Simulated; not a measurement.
# GeGa2, PBE: a self-consistent calculation at fixed positions

Program: an electronic-structure code (development build), plane waves with its own PAW datasets. The cell is a known structure type with other elements put in, at an estimated volume. It was generated, and needn't be a real material.

## Input

Lengths are in Å, energies in eV and positions fractional. Keys for the starting density, mixing and convergence are left out.

```yaml
crystal:
  lattice:
    - [0.0, 3.308856, 0.0]
    - [3.308856, 0.0, 0.0]
    - [1.654428, 1.654428, -4.058808]
  atoms:
    - { symbol: Ge, position: [0.0, 0.0, 0.0] }
    - { symbol: Ga, position: [0.333, 0.333, 0.334] }
    - { symbol: Ga, position: [0.667, 0.667, 0.666] }
kpoints:
  mp_grid: { grid: [6, 6, 5], shift: [0.0, 0.0, 0.5] }
magnetization:
  spin_polarized: false
scf:
  occupations: { method: fermi_dirac }
  lower_state_search: "off"
hamiltonian:
  pseudopotentials: { kind: paw }
  xc: pbe
basis:
  ecutwfc: 420
```

## Result

- Free energy: -11859.8454 eV per cell, -3953.2818 eV per atom (its zero depends on the PAW datasets)
- Energy extrapolated to zero smearing: -11859.8287 eV per cell
- Valence electrons: 40
- k-points at the start of the run: 55
- Spin: not polarised

Electrons near each atom are the smooth valence density's integral over a sphere (radii in Å: Ge 1.40, Ga 1.40). The spheres may overlap, only waves up to 11 Å⁻¹ are summed, and the values aren't ionic charges.

| Atom | Electrons |
|---|---|
| Ge 1 | 13.13 |
| Ga 2 | 12.27 |
| Ga 3 | 12.27 |

Long-wave Fourier components of the smooth valence density, as its integral over the cell times exp(-iG·r), in electrons:

| h k l | d, Å | Re | Im |
|---|---|---|---|
| 0 0 1 | 4.059 | 0.66 | 0.00 |
| 0 1 0 | 3.064 | 0.63 | 0.00 |
| 0 1 1 | 3.064 | 0.63 | 0.00 |
| 1 0 0 | 3.064 | 0.63 | 0.00 |
| 1 0 1 | 3.064 | 0.63 | 0.00 |
| 1 1 1 | 2.340 | 23.7 | 0.00 |
| 1 -1 0 | 2.340 | 23.7 | 0.00 |
| 0 1 2 | 2.095 | 21.9 | 0.00 |
| 0 1 -1 | 2.095 | 21.9 | 0.00 |
| 1 0 2 | 2.095 | 21.9 | 0.00 |
| 1 0 -1 | 2.095 | 21.9 | 0.00 |
| 0 0 2 | 2.029 | 0.48 | 0.00 |
| 1 1 0 | 2.027 | 0.31 | 0.00 |
| 1 1 2 | 2.027 | 0.31 | 0.00 |

This state isn't known to be the ground state.
